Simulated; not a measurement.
# Pr2Co2AlAs, PBE: a self-consistent calculation at fixed positions

Program: an electronic-structure code (development build), plane waves with its own PAW datasets. The cell is a known structure type with other elements put in, at an estimated volume. It was generated, and needn't be a real material.

## Input

Lengths are in Å, energies in eV and positions fractional. Keys for the starting density, mixing and convergence are left out.

```yaml
crystal:
  lattice:
    - [-2.169511, 3.213125, 4.646926]
    - [4.339022, 0.0, 0.0]
    - [2.169511, 3.213125, -4.646926]
  atoms:
    - { symbol: Pr, position: [0.19019, 0.69019, 0.80981] }
    - { symbol: Pr, position: [0.80981, 0.30981, 0.19019] }
    - { symbol: Co, position: [0.29263, 0.0, 0.29263] }
    - { symbol: Co, position: [0.70737, 0.0, 0.70737] }
    - { symbol: Al, position: [0.5, 0.5, 0.5] }
    - { symbol: As, position: [0.0, 0.0, 0.0] }
kpoints:
  mp_grid: { grid: [4, 5, 4], shift: [0.5, 0.0, 0.5] }
magnetization:
  spin_polarized: false
scf:
  occupations: { method: fermi_dirac }
  lower_state_search: "off"
hamiltonian:
  pseudopotentials: { kind: paw }
  xc: pbe
basis:
  ecutwfc: 420
```

## Result

- Free energy: -29513.8560 eV per cell, -4918.9760 eV per atom (its zero depends on the PAW datasets)
- Energy extrapolated to zero smearing: -29513.3420 eV per cell
- Valence electrons: 78
- k-points at the start of the run: 26
- Spin: not polarised

Electrons near each atom are the smooth valence density's integral over a sphere (radii in Å: Pr 1.40, Co 1.39, Al 1.40, As 1.40). The spheres may overlap, only waves up to 11 Å⁻¹ are summed, and the values aren't ionic charges.

| Atom | Electrons |
|---|---|
| Pr 1 | 10.43 |
| Pr 2 | 10.43 |
| Co 3 | 17.35 |
| Co 4 | 17.35 |
| Al 5 | 2.09 |
| As 6 | 15.90 |

Long-wave Fourier components of the smooth valence density, as its integral over the cell times exp(-iG·r), in electrons:

| h k l | d, Å | Re | Im |
|---|---|---|---|
| 0 0 1 | 5.286 | 10.1 | 0.00 |
| 1 0 0 | 5.286 | 10.1 | 0.00 |
| 1 0 -1 | 4.647 | 31.2 | 0.00 |
| 0 1 0 | 3.932 | 33.3 | 0.00 |
| 1 -1 -1 | 3.932 | 33.3 | 0.00 |
| 0 1 1 | 3.596 | -9.10 | 0.00 |
| 1 -1 0 | 3.596 | -9.10 | 0.00 |
| 1 0 1 | 3.213 | 0.96 | 0.00 |
| 0 1 -1 | 2.844 | 11.2 | 0.00 |
| 1 1 0 | 2.844 | 11.2 | 0.00 |
| 1 -1 -2 | 2.844 | 11.2 | 0.00 |
| 2 -1 -1 | 2.844 | 11.2 | 0.00 |
| 1 0 -2 | 2.791 | -6.17 | 0.00 |
| 2 0 -1 | 2.791 | -6.17 | 0.00 |

This state isn't known to be the ground state.
